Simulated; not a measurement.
# Ni2DyGe2, r2SCAN: a self-consistent calculation at fixed positions

Program: an electronic-structure code (development build), plane waves with its own PAW datasets. The cell is a known structure type with other elements put in, then strained and with its atoms displaced. It was generated, and needn't be a real material.

## Input

Lengths are in Å, energies in eV and positions fractional. Keys for the starting density, mixing and convergence are left out.

```yaml
crystal:
  lattice:
    - [0.034243, 4.08392, -0.043764]
    - [4.140012, 0.034243, -0.028224]
    - [2.121141, 2.111824, -5.03265]
  atoms:
    - { symbol: Ni, position: [0.756715, 0.247694, 0.468962] }
    - { symbol: Ni, position: [0.243836, 0.691419, 0.536585] }
    - { symbol: Dy, position: [0.991765, 0.020014, 0.033516] }
    - { symbol: Ge, position: [0.446565, 0.35467, 0.243728] }
    - { symbol: Ge, position: [0.658466, 0.614764, 0.707052] }
kpoints:
  mp_grid: { grid: [5, 5, 4], shift: [0.5, 0.5, 0.5] }
magnetization:
  spin_polarized: false
scf:
  occupations: { method: fermi_dirac }
  lower_state_search: standard
hamiltonian:
  pseudopotentials: { kind: paw }
  xc: r2scan
basis:
  ecutwfc: 500
```

## Result

- Free energy: -30912.1860 eV per cell, -6182.4372 eV per atom (its zero depends on the PAW datasets)
- Energy extrapolated to zero smearing: -30912.0046 eV per cell
- Valence electrons: 84
- k-points at the start of the run: 50
- Spin: not polarised

Electrons near each atom are the smooth valence density's integral over a sphere (radii in Å: Ni 1.38, Dy 1.40, Ge 1.40). The spheres may overlap, only waves up to 11 Å⁻¹ are summed, and the values aren't ionic charges.

| Atom | Electrons |
|---|---|
| Ni 1 | 18.03 |
| Ni 2 | 17.89 |
| Dy 3 | 17.81 |
| Ge 4 | 13.41 |
| Ge 5 | 13.38 |

Long-wave Fourier components of the smooth valence density, as its integral over the cell times exp(-iG·r), in electrons:

| h k l | d, Å | Re | Im |
|---|---|---|---|
| 0 0 1 | 4.995 | -18.3 | -3.33 |
| 0 1 1 | 3.842 | -0.98 | -8.59 |
| 1 0 1 | 3.808 | 8.37 | -0.40 |
| 0 1 0 | 3.806 | -5.65 | -4.32 |
| 1 0 0 | 3.752 | -0.46 | 6.29 |
| 1 1 1 | 2.931 | 3.92 | -9.64 |
| 1 -1 0 | 2.883 | 2.97 | -0.49 |
| 0 1 2 | 2.612 | 29.5 | 0.91 |
| 1 0 2 | 2.608 | 17.1 | -4.09 |
| 0 1 -1 | 2.578 | 34.7 | 2.10 |
| 1 1 2 | 2.555 | 28.5 | -1.88 |
| 1 0 -1 | 2.554 | 15.3 | -2.98 |
| 1 -1 1 | 2.503 | 29.2 | -3.94 |
| 1 1 0 | 2.501 | 36.0 | 3.43 |

This state isn't known to be the ground state.
